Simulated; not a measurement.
# Nd2Ge6Cr2, revPBE: a self-consistent calculation at fixed positions

Program: an electronic-structure code (development build), plane waves with its own PAW datasets. The cell is strained, with displaced atoms. It was generated, and needn't be a real material.

## Input

Lengths are in Å, energies in eV and positions fractional. Keys for the starting density, mixing and convergence are left out.

```yaml
crystal:
  lattice:
    - [6.092119, 0.023376, -0.023862]
    - [-3.025815, 5.246339, 0.018835]
    - [-0.022167, 0.007407, 5.637384]
  atoms:
    - { symbol: Nd, position: [0.356257, 0.66286, 0.737492] }
    - { symbol: Nd, position: [0.689706, 0.339462, 0.241427] }
    - { symbol: Ge, position: [0.226141, 0.402379, 0.275995] }
    - { symbol: Ge, position: [0.821894, 0.208124, 0.797183] }
    - { symbol: Ge, position: [0.625438, 0.817937, 0.280011] }
    - { symbol: Ge, position: [0.79839, 0.609143, 0.731936] }
    - { symbol: Ge, position: [0.16926, 0.789102, 0.277235] }
    - { symbol: Ge, position: [0.425723, 0.259764, 0.781412] }
    - { symbol: Cr, position: [0.97856, 0.023386, 0.01883] }
    - { symbol: Cr, position: [0.016162, 0.022453, 0.501302] }
kpoints:
  mp_grid: { grid: [4, 4, 3], shift: [0.0, 0.5, 0.5] }
magnetization:
  spin_polarized: false
scf:
  occupations: { method: fermi_dirac }
  lower_state_search: "off"
hamiltonian:
  pseudopotentials: { kind: paw }
  xc: revpbe
basis:
  ecutwfc: 420
```

## Result

- Free energy: -47231.5083 eV per cell, -4723.1508 eV per atom (its zero depends on the PAW datasets)
- Energy extrapolated to zero smearing: -47230.9210 eV per cell
- Valence electrons: 140
- k-points at the start of the run: 24
- Spin: not polarised

Electrons near each atom are the smooth valence density's integral over a sphere (radii in Å: Nd 1.40, Ge 1.40, Cr 1.40). The spheres may overlap, only waves up to 11 Å⁻¹ are summed, and the values aren't ionic charges.

| Atom | Electrons |
|---|---|
| Nd 1 | 11.66 |
| Nd 2 | 11.66 |
| Ge 3 | 13.27 |
| Ge 4 | 13.36 |
| Ge 5 | 13.26 |
| Ge 6 | 13.31 |
| Ge 7 | 13.16 |
| Ge 8 | 13.31 |
| Cr 9 | 13.68 |
| Cr 10 | 13.62 |

Long-wave Fourier components of the smooth valence density, as its integral over the cell times exp(-iG·r), in electrons:

| h k l | d, Å | Re | Im |
|---|---|---|---|
| 0 0 1 | 5.637 | -2.15 | -1.69 |
| 1 0 0 | 5.289 | 10.9 | 5.00 |
| 0 1 0 | 5.258 | 3.94 | -3.75 |
| 1 -1 0 | 5.254 | 16.2 | 5.39 |
| 1 0 -1 | 3.868 | 12.2 | 10.7 |
| 1 -1 -1 | 3.859 | -12.8 | -1.07 |
| 0 1 1 | 3.850 | 15.2 | -15.5 |
| 1 0 1 | 3.847 | -13.1 | 1.86 |
| 0 1 -1 | 3.840 | -11.5 | -4.00 |
| 1 -1 1 | 3.828 | 7.86 | 2.47 |
| 1 1 0 | 3.048 | 22.9 | 3.58 |
| 2 -1 0 | 3.046 | 14.4 | -2.21 |
| 1 -2 0 | 3.028 | 15.3 | 9.88 |
| 0 0 2 | 2.819 | -45.7 | 12.4 |

This state isn't known to be the ground state.
